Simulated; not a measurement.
# Al6Zr2Dy2C4Ni2, PBE: a self-consistent calculation at fixed positions

Program: an electronic-structure code (development build), plane waves with its own PAW datasets. The cell is a stack of two films. It was generated, and needn't be a real material.

## Input

Lengths are in Å, energies in eV and positions fractional. Keys for the starting density, mixing and convergence are left out.

```yaml
crystal:
  lattice:
    - [3.915831, 0.034411, 0.029143]
    - [0.033513, 3.651627, 0.114691]
    - [0.121992, 0.492953, 15.37503]
  atoms:
    - { symbol: Al, position: [0.395307, 0.532301, 0.358033] }
    - { symbol: Al, position: [0.902888, 0.033525, 0.359828] }
    - { symbol: Zr, position: [0.902696, 0.539528, 0.502159] }
    - { symbol: Zr, position: [0.391818, 0.028039, 0.211012] }
    - { symbol: Al, position: [0.931922, 0.018542, 0.075074] }
    - { symbol: Al, position: [0.367531, 0.499469, 0.072437] }
    - { symbol: Al, position: [0.9226, 0.486315, 0.237212] }
    - { symbol: Al, position: [0.410705, 0.001791, 0.498435] }
    - { symbol: Dy, position: [0.255042, 0.374058, 0.73027] }
    - { symbol: Dy, position: [0.520813, 0.36398, 0.928018] }
    - { symbol: C, position: [0.725245, 0.878731, 0.761391] }
    - { symbol: C, position: [0.022693, 0.859141, 0.957233] }
    - { symbol: C, position: [0.200913, 0.840269, 0.623092] }
    - { symbol: C, position: [0.534906, 0.866107, 0.825167] }
    - { symbol: Ni, position: [0.78166, 0.8135, 0.64855] }
    - { symbol: Ni, position: [0.07501, 0.849475, 0.851111] }
kpoints:
  mp_grid: { grid: [5, 5, 2], shift: [0.0, 0.0, 0.0] }
magnetization:
  spin_polarized: false
scf:
  occupations: { method: fermi_dirac }
  lower_state_search: "off"
hamiltonian:
  pseudopotentials: { kind: paw }
  xc: pbe
basis:
  ecutwfc: 420
```

## Result

- Free energy: -45476.2840 eV per cell, -2842.2677 eV per atom (its zero depends on the PAW datasets)
- Energy extrapolated to zero smearing: -45475.5657 eV per cell
- Valence electrons: 134
- k-points at the start of the run: 26
- Spin: not polarised

Electrons near each atom are the smooth valence density's integral over a sphere (radii in Å: Al 1.40, Zr 1.40, Dy 1.40, C 1.06, Ni 1.38). The spheres may overlap, only waves up to 11 Å⁻¹ are summed, and the values aren't ionic charges.

| Atom | Electrons |
|---|---|
| Al 1 | 2.42 |
| Al 2 | 2.49 |
| Zr 3 | 10.35 |
| Zr 4 | 10.41 |
| Al 5 | 2.57 |
| Al 6 | 2.52 |
| Al 7 | 2.54 |
| Al 8 | 2.55 |
| Dy 9 | 18.18 |
| Dy 10 | 18.27 |
| C 11 | 4.70 |
| C 12 | 3.99 |
| C 13 | 3.93 |
| C 14 | 4.71 |
| Ni 15 | 18.76 |
| Ni 16 | 19.11 |

Long-wave Fourier components of the smooth valence density, as its integral over the cell times exp(-iG·r), in electrons:

| h k l | d, Å | Re | Im |
|---|---|---|---|
| 0 0 1 | 15.351 | 8.25 | 46.8 |
| 0 0 2 | 7.675 | -15.9 | 6.84 |
| 0 0 3 | 5.117 | -3.57 | 16.5 |
| 1 0 0 | 3.915 | 2.40 | -5.81 |
| 0 0 4 | 3.838 | -3.60 | 23.6 |
| 1 0 1 | 3.807 | -10.8 | -2.99 |
| 1 0 -1 | 3.780 | -14.1 | -21.8 |
| 0 1 0 | 3.646 | 2.14 | 13.4 |
| 0 1 1 | 3.599 | -9.32 | -13.6 |
| 1 0 2 | 3.508 | 10.3 | 15.4 |
| 0 1 -1 | 3.498 | 16.7 | -6.68 |
| 1 0 -2 | 3.467 | -9.12 | 16.7 |
| 0 1 2 | 3.377 | -6.68 | -6.36 |
| 0 1 -2 | 3.215 | -18.0 | 0.88 |

This state isn't known to be the ground state.
